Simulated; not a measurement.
# Ti2O4, r2SCAN0: a self-consistent calculation at fixed positions

Program: an electronic-structure code (development build), plane waves with its own PAW datasets. The cell is strained, with displaced atoms. It was generated, and needn't be a real material.

## Input

Lengths are in Å, energies in eV and positions fractional. Keys for the starting density, mixing and convergence are left out.

```yaml
crystal:
  lattice:
    - [-1.92207171, 1.93942749, 4.86206785]
    - [1.95598236, -1.94597335, 4.87814835]
    - [1.92894475, 1.95284639, -4.86466967]
  atoms:
    - { symbol: Ti, position: [0.01192227, 0.02722658, 0.00809588], spin: 1.0 }
    - { symbol: Ti, position: [0.72302372, 0.24283456, 0.46012491], spin: 1.0 }
    - { symbol: O, position: [0.1885309, 0.19486337, 0.03554261] }
    - { symbol: O, position: [0.89672562, 0.44429073, 0.49166298] }
    - { symbol: O, position: [0.60205917, 0.0727656, 0.50591967] }
    - { symbol: O, position: [0.80655096, 0.82667714, 0.99418244] }
kpoints:
  mp_grid: { grid: [3, 3, 4], shift: [0, 0, 0] }
magnetization:
  spin_polarized: true
scf:
  occupations: { method: gaussian, width: 0.0494 }
hamiltonian:
  pseudopotentials: { kind: paw }
  xc: r2scan0
basis:
  ecutwfc: 500
```

## Result

The hybrid ran on the mesh above. Its free energy and density were then corrected to a 5×5×6 mesh, by adding the change that an r2SCAN run showed between the two meshes.

- Free energy: -7282.6793 eV per cell, -1213.7799 eV per atom (its zero depends on the PAW datasets)
- Valence electrons: 48
- k-points at the start of the run: 19
- Spin: collinear, with every site's spin moment under 0.01 μB

Electrons near each atom are the smooth valence density's integral over a sphere (radii in Å: Ti 1.40, O 0.95). The spheres may overlap, only waves up to 11 Å⁻¹ are summed, and the values aren't ionic charges.

| Atom | Electrons |
|---|---|
| Ti 1 | 12.67 |
| Ti 2 | 13.01 |
| O 3 | 6.11 |
| O 4 | 5.91 |
| O 5 | 5.99 |
| O 6 | 5.83 |

Long-wave Fourier components of the smooth valence density, as its integral over the cell times exp(-iG·r), in electrons:

| h k l | d, Å | Re | Im |
|---|---|---|---|
| 1 1 -1 | 4.870 | -1.00 | -2.01 |
| 0 1 0 | 3.617 | 12.1 | -13.5 |
| 0 1 -1 | 3.616 | 15.0 | 10.6 |
| 1 0 0 | 3.613 | 10.2 | 13.5 |
| 1 0 -1 | 3.600 | 12.1 | -13.2 |
| 0 0 1 | 2.755 | 0.09 | -2.91 |
| 1 -1 0 | 2.745 | 0.23 | 0.06 |
| 1 2 -1 | 2.500 | -3.07 | -3.79 |
| 1 2 -2 | 2.495 | -2.68 | -0.57 |
| 2 1 -1 | 2.491 | -0.55 | -0.10 |
| 2 1 -2 | 2.483 | -1.70 | -4.51 |
| 2 2 -2 | 2.435 | 5.92 | -2.41 |
| 1 1 0 | 2.402 | 2.24 | 0.32 |
| 0 2 -1 | 2.397 | 1.57 | -1.85 |

This state isn't known to be the ground state. A hybrid can settle in a wrong state on a partly filled d or f shell, so these values are doubtful.
